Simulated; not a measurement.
# HGeGaCa, PBE: a self-consistent calculation at fixed positions

Program: an electronic-structure code (development build), plane waves with its own PAW datasets. The cell is a known structure type with other elements put in, then strained and with its atoms displaced. It was generated, and needn't be a real material.

## Input

Lengths are in Å, energies in eV and positions fractional. Keys for the starting density, mixing and convergence are left out.

```yaml
crystal:
  lattice:
    - [3.93819, -0.005615, 0.000471]
    - [-1.973958, 3.560111, 0.142892]
    - [0.000548, 0.192404, 4.770864]
  atoms:
    - { symbol: H, position: [0.641627, 0.336594, 0.923283] }
    - { symbol: Ge, position: [0.327921, 0.680725, 0.450359] }
    - { symbol: Ga, position: [0.713688, 0.35924, 0.561909] }
    - { symbol: Ca, position: [0.99194, 0.988576, 0.991599] }
kpoints:
  mp_grid: { grid: [5, 5, 4], shift: [0.0, 0.0, 0.0] }
magnetization:
  spin_polarized: false
scf:
  occupations: { method: fermi_dirac }
  lower_state_search: "off"
hamiltonian:
  pseudopotentials: { kind: paw }
  xc: pbe
basis:
  ecutwfc: 420
```

## Result

- Free energy: -9911.8480 eV per cell, -2477.9620 eV per atom (its zero depends on the PAW datasets)
- Energy extrapolated to zero smearing: -9911.8437 eV per cell
- Valence electrons: 38
- k-points at the start of the run: 51
- Spin: not polarised

Electrons near each atom are the smooth valence density's integral over a sphere (radii in Å: H 0.66, Ge 1.40, Ga 1.40, Ca 1.40). The spheres may overlap, only waves up to 11 Å⁻¹ are summed, and the values aren't ionic charges.

| Atom | Electrons |
|---|---|
| H 1 | 0.69 |
| Ge 2 | 13.28 |
| Ga 3 | 12.48 |
| Ca 4 | 8.45 |

Long-wave Fourier components of the smooth valence density, as its integral over the cell times exp(-iG·r), in electrons:

| h k l | d, Å | Re | Im |
|---|---|---|---|
| 0 0 1 | 4.759 | -13.2 | 1.32 |
| 0 1 0 | 3.549 | -4.84 | 1.82 |
| 1 -1 0 | 3.448 | -6.35 | -0.20 |
| 1 0 0 | 3.439 | -1.47 | 1.13 |
| 0 1 1 | 2.961 | 20.0 | -2.80 |
| 1 -1 -1 | 2.845 | 10.2 | -1.27 |
| 1 0 1 | 2.841 | 4.90 | 1.41 |
| 1 -1 1 | 2.742 | 20.2 | -1.44 |
| 0 1 -1 | 2.741 | 8.21 | -1.11 |
| 1 0 -1 | 2.737 | 16.6 | -0.03 |
| 0 0 2 | 2.380 | 17.2 | 0.26 |
| 0 1 2 | 2.054 | -9.58 | 3.06 |
| 1 -2 0 | 2.030 | 18.3 | 1.50 |
| 1 1 0 | 2.026 | 17.6 | -2.96 |

This state isn't known to be the ground state.
